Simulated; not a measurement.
# Pb4Pt, HSE06: a self-consistent calculation at fixed positions

Program: an electronic-structure code (development build), plane waves with its own PAW datasets. The cell is a known structure type with other elements put in, then strained and with its atoms displaced. It was generated, and needn't be a real material.

## Input

Lengths are in Å, energies in eV and positions fractional. Keys for the starting density, mixing and convergence are left out.

```yaml
crystal:
  lattice:
    - [-3.260094, 3.300611, 3.282491]
    - [3.268554, -3.279471, 3.269811]
    - [3.23542, 3.254797, -3.26135]
  atoms:
    - { symbol: Pb, position: [0.500285, 0.500629, 0.503618] }
    - { symbol: Pb, position: [0.505069, 0.011143, 0.005621] }
    - { symbol: Pb, position: [0.996774, 0.98985, 0.492019] }
    - { symbol: Pb, position: [0.999622, 0.493273, 0.001531] }
    - { symbol: Pt, position: [0.993112, 0.998903, 0.995455] }
kpoints:
  mp_grid: { grid: [2, 2, 2], shift: [0, 0, 0] }
magnetization:
  spin_polarized: false
scf:
  occupations: { method: fermi_dirac }
hamiltonian:
  pseudopotentials: { kind: paw }
  xc: hse06
basis:
  ecutwfc: 420
```

## Result

The hybrid ran on the mesh above. Its free energy and density were then corrected to a 4×4×4 mesh, by adding the change that a PBE run showed between the two meshes.

- Free energy: -60164.7237 eV per cell, -12032.9447 eV per atom (its zero depends on the PAW datasets)
- Valence electrons: 74
- k-points at the start of the run: 8
- Spin: not polarised

Electrons near each atom are the smooth valence density's integral over a sphere (radii in Å: Pb 1.40, Pt 1.40). The spheres may overlap, only waves up to 11 Å⁻¹ are summed, and the values aren't ionic charges.

| Atom | Electrons |
|---|---|
| Pb 1 | 12.03 |
| Pb 2 | 12.03 |
| Pb 3 | 12.03 |
| Pb 4 | 12.03 |
| Pt 5 | 17.15 |

Long-wave Fourier components of the smooth valence density, as its integral over the cell times exp(-iG·r), in electrons:

| h k l | d, Å | Re | Im |
|---|---|---|---|
| 1 0 0 | 4.649 | 14.4 | 1.22 |
| 1 -1 0 | 4.635 | 14.4 | 0.10 |
| 0 1 0 | 4.622 | 14.4 | -0.36 |
| 0 1 -1 | 4.619 | 14.4 | -1.17 |
| 1 0 -1 | 4.610 | 14.4 | 0.83 |
| 0 0 1 | 4.600 | 14.4 | -0.34 |
| 1 -1 1 | 3.278 | -20.7 | 1.27 |
| 1 1 -1 | 3.276 | -20.7 | -0.06 |
| 1 -1 -1 | 3.252 | -20.4 | 0.30 |
| 2 -1 0 | 2.684 | 9.68 | 0.92 |
| 2 0 -1 | 2.679 | 9.67 | 0.42 |
| 1 1 0 | 2.676 | 9.68 | 1.39 |
| 1 -2 1 | 2.675 | 9.66 | -0.23 |
| 1 0 1 | 2.673 | 9.67 | 0.48 |

This state isn't known to be the ground state.
